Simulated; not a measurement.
# Ba2Au4, a composed functional: a self-consistent calculation at fixed positions

Program: an electronic-structure code (development build), plane waves with its own PAW datasets. The cell is strained, with displaced atoms. It was generated, and needn't be a real material.

## Input

Lengths are in Å, energies in eV and positions fractional. Keys for the starting density, mixing and convergence are left out.

```yaml
crystal:
  lattice:
    - [4.678026, 0.000697, -0.020032]
    - [-2.355585, 4.073095, 4.054538]
    - [2.321234, -4.065112, 4.026442]
  atoms:
    - { symbol: Ba, position: [0.96307, 0.975446, 0.004335] }
    - { symbol: Ba, position: [0.04929, 0.504204, 0.469533] }
    - { symbol: Au, position: [0.359775, 0.070398, 0.469879] }
    - { symbol: Au, position: [0.31366, 0.576606, 0.99536] }
    - { symbol: Au, position: [0.666548, 0.394045, 0.011179] }
    - { symbol: Au, position: [0.652894, 0.949632, 0.665512] }
kpoints:
  mp_grid: { grid: [5, 3, 3], shift: [0.0, 0.0, 0.0] }
magnetization:
  spin_polarized: false
scf:
  occupations: { method: tetrahedron }
  lower_state_search: "off"
hamiltonian:
  pseudopotentials: { kind: paw }
  xc: { exchange: b88, correlation: pbe }
basis:
  ecutwfc: 420
```

## Result

- Free energy: -64711.0506 eV per cell, -10785.1751 eV per atom (its zero depends on the PAW datasets)
- Valence electrons: 96
- k-points at the start of the run: 23
- Spin: not polarised

Electrons near each atom are the smooth valence density's integral over a sphere (radii in Å: Ba 1.40, Au 1.40). The spheres may overlap, only waves up to 11 Å⁻¹ are summed, and the values aren't ionic charges.

| Atom | Electrons |
|---|---|
| Ba 1 | 7.47 |
| Ba 2 | 7.45 |
| Au 3 | 17.95 |
| Au 4 | 18.13 |
| Au 5 | 18.04 |
| Au 6 | 17.99 |

Long-wave Fourier components of the smooth valence density, as its integral over the cell times exp(-iG·r), in electrons:

| h k l | d, Å | Re | Im |
|---|---|---|---|
| 0 1 0 | 5.740 | 2.99 | -3.22 |
| 0 0 1 | 5.729 | 8.59 | 8.92 |
| 0 1 -1 | 4.069 | -27.8 | -8.44 |
| 1 -1 0 | 4.064 | -10.8 | 1.78 |
| 1 0 0 | 4.056 | -20.1 | -0.51 |
| 1 -1 1 | 4.055 | -3.07 | 3.84 |
| 0 1 1 | 4.040 | -39.3 | 13.0 |
| 1 0 1 | 4.034 | -10.8 | 0.77 |
| 1 -2 1 | 2.877 | 0.83 | 2.73 |
| 1 0 -1 | 2.874 | 9.26 | 9.50 |
| 1 -2 0 | 2.874 | 22.8 | -2.57 |
| 1 -1 -1 | 2.872 | 20.3 | 6.45 |
| 0 2 0 | 2.870 | 31.4 | 0.45 |
| 1 1 0 | 2.867 | -0.13 | 7.16 |

This state isn't known to be the ground state.
